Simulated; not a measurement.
# BiS2Tl, r2SCAN: a self-consistent calculation at fixed positions

Program: an electronic-structure code (development build), plane waves with its own PAW datasets. The cell is a known structure type with other elements put in, then strained and with its atoms displaced. It was generated, and needn't be a real material.

## Input

Lengths are in Å, energies in eV and positions fractional. Keys for the starting density, mixing and convergence are left out.

```yaml
crystal:
  lattice:
    - [1.090949, -4.018691, 0.018852]
    - [1.152967, -1.806132, -3.569274]
    - [7.490066, 0.127343, -0.052931]
  atoms:
    - { symbol: Bi, position: [0.523572, 0.436854, 0.534589] }
    - { symbol: S, position: [0.753214, 0.696766, 0.75089] }
    - { symbol: S, position: [0.217631, 0.287973, 0.294806] }
    - { symbol: Tl, position: [0.010504, 0.00086, 0.001107] }
kpoints:
  mp_grid: { grid: [5, 5, 3], shift: [0.0, 0.5, 0.0] }
magnetization:
  spin_polarized: false
scf:
  occupations: { method: fermi_dirac }
  lower_state_search: "off"
hamiltonian:
  pseudopotentials: { kind: paw }
  xc: r2scan
basis:
  ecutwfc: 500
```

## Result

- Free energy: -25682.8432 eV per cell, -6420.7108 eV per atom (its zero depends on the PAW datasets)
- Energy extrapolated to zero smearing: -25682.8429 eV per cell
- Valence electrons: 40
- k-points at the start of the run: 38
- Spin: not polarised

Electrons near each atom are the smooth valence density's integral over a sphere (radii in Å: Bi 1.40, S 1.32, Tl 1.40). The spheres may overlap, only waves up to 11 Å⁻¹ are summed, and the values aren't ionic charges.

| Atom | Electrons |
|---|---|
| Bi 1 | 12.58 |
| S 2 | 5.29 |
| S 3 | 5.20 |
| Tl 4 | 11.20 |

Long-wave Fourier components of the smooth valence density, as the integral over the cell of the density times exp(-iG·r), in electrons:

| h k l | d, Å | Re | Im |
|---|---|---|---|
| 0 0 1 | 7.138 | -2.75 | 2.88 |
| 1 0 0 | 3.604 | -0.18 | 0.88 |
| 0 1 0 | 3.573 | -2.25 | -3.63 |
| 0 0 2 | 3.569 | 10.2 | -2.12 |
| 1 1 1 | 3.530 | 1.05 | -0.93 |
| 0 1 1 | 3.460 | 10.8 | 2.06 |
| 1 1 0 | 3.423 | 10.1 | 0.73 |
| 1 0 1 | 3.404 | 9.65 | -3.38 |
| 1 0 -1 | 3.058 | 20.2 | 1.41 |
| 0 1 -1 | 2.983 | 18.4 | 5.50 |
| 1 1 2 | 2.957 | 19.0 | -2.69 |
| 0 1 2 | 2.796 | 1.55 | -0.45 |
| 1 1 -1 | 2.776 | -0.21 | -3.69 |
| 1 0 2 | 2.723 | 1.05 | 3.24 |

This state isn't known to be the ground state.
